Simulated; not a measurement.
# Sr2V2O6, r2SCAN: a self-consistent calculation at fixed positions

Program: an electronic-structure code (development build), plane waves with its own PAW datasets. The cell matches entry 1512118 of the Crystallography Open Database, at 1.031 times its volume per atom.

## Input

Lengths are in Å, energies in eV and positions fractional. Keys for the starting density, mixing and convergence are left out.

```yaml
crystal:
  lattice:
    - [7.76442164, 0.0, 0.0]
    - [0.0, 3.88221082, 0.0]
    - [0.0, 0.0, 3.88221082]
  atoms:
    - { symbol: Sr, position: [0.0, 0.0, 0.0] }
    - { symbol: Sr, position: [0.5, 0.0, 0.0] }
    - { symbol: V, position: [0.25, 0.5, 0.5] }
    - { symbol: V, position: [0.75, 0.5, 0.5] }
    - { symbol: O, position: [0.25, 0.0, 0.5] }
    - { symbol: O, position: [0.75, 0.0, 0.5] }
    - { symbol: O, position: [0.0, 0.5, 0.5] }
    - { symbol: O, position: [0.5, 0.5, 0.5] }
    - { symbol: O, position: [0.25, 0.5, 0.0] }
    - { symbol: O, position: [0.75, 0.5, 0.0] }
kpoints:
  mp_grid: { grid: [3, 5, 5], shift: [0.0, 0.5, 0.5] }
magnetization:
  spin_polarized: true
scf:
  occupations: { method: fermi_dirac }
hamiltonian:
  pseudopotentials: { kind: paw }
  xc: r2scan
basis:
  ecutwfc: 500
```

## Result

- Free energy: -16370.6148 eV per cell, -1637.0615 eV per atom (its zero depends on the PAW datasets)
- Energy extrapolated to zero smearing: -16370.5677 eV per cell
- Valence electrons: 82
- k-points at the start of the run: 38 (the crystal's symmetry wasn't imposed)
- Spin: collinear
- Total spin moment of the cell: about 0.0 μB

Electrons near each atom are the smooth valence density's integral over a sphere (radii in Å: Sr 1.40, V 1.40, O 0.95). The spheres may overlap, only waves up to 11 Å⁻¹ are summed, and the values aren't ionic charges. The spin moments are the program's own, from other spheres that don't overlap.

| Atom | Electrons | Spin moment, μB |
|---|---|---|
| Sr 1 | 8.05 | 0.00 |
| Sr 2 | 8.05 | 0.00 |
| V 3 | 13.25 | -0.70 |
| V 4 | 13.25 | 0.70 |
| O 5 | 5.75 | 0.04 |
| O 6 | 5.75 | -0.04 |
| O 7 | 5.76 | 0.00 |
| O 8 | 5.76 | 0.00 |
| O 9 | 5.75 | 0.04 |
| O 10 | 5.75 | -0.04 |

Long-wave Fourier components of the smooth valence density, as its integral over the cell times exp(-iG·r), in electrons:

| h k l | d, Å | Re | Im |
|---|---|---|---|
| 0 0 1 | 3.882 | -17.3 | 0.00 |
| 0 1 0 | 3.882 | -17.3 | 0.00 |
| 2 0 0 | 3.882 | -17.2 | 0.00 |
| 0 1 1 | 2.745 | 15.0 | 0.00 |
| 0 1 -1 | 2.745 | 15.0 | 0.00 |
| 2 0 1 | 2.745 | 15.0 | 0.00 |
| 2 0 -1 | 2.745 | 15.0 | 0.00 |
| 2 1 0 | 2.745 | 15.0 | 0.00 |
| 2 -1 0 | 2.745 | 15.0 | 0.00 |
| 2 1 1 | 2.241 | 14.3 | 0.00 |
| 2 1 -1 | 2.241 | 14.3 | 0.00 |
| 2 -1 1 | 2.241 | 14.3 | 0.00 |
| 2 -1 -1 | 2.241 | 14.3 | 0.00 |
| 0 0 2 | 1.941 | 32.6 | 0.00 |

This state isn't known to be the ground state.
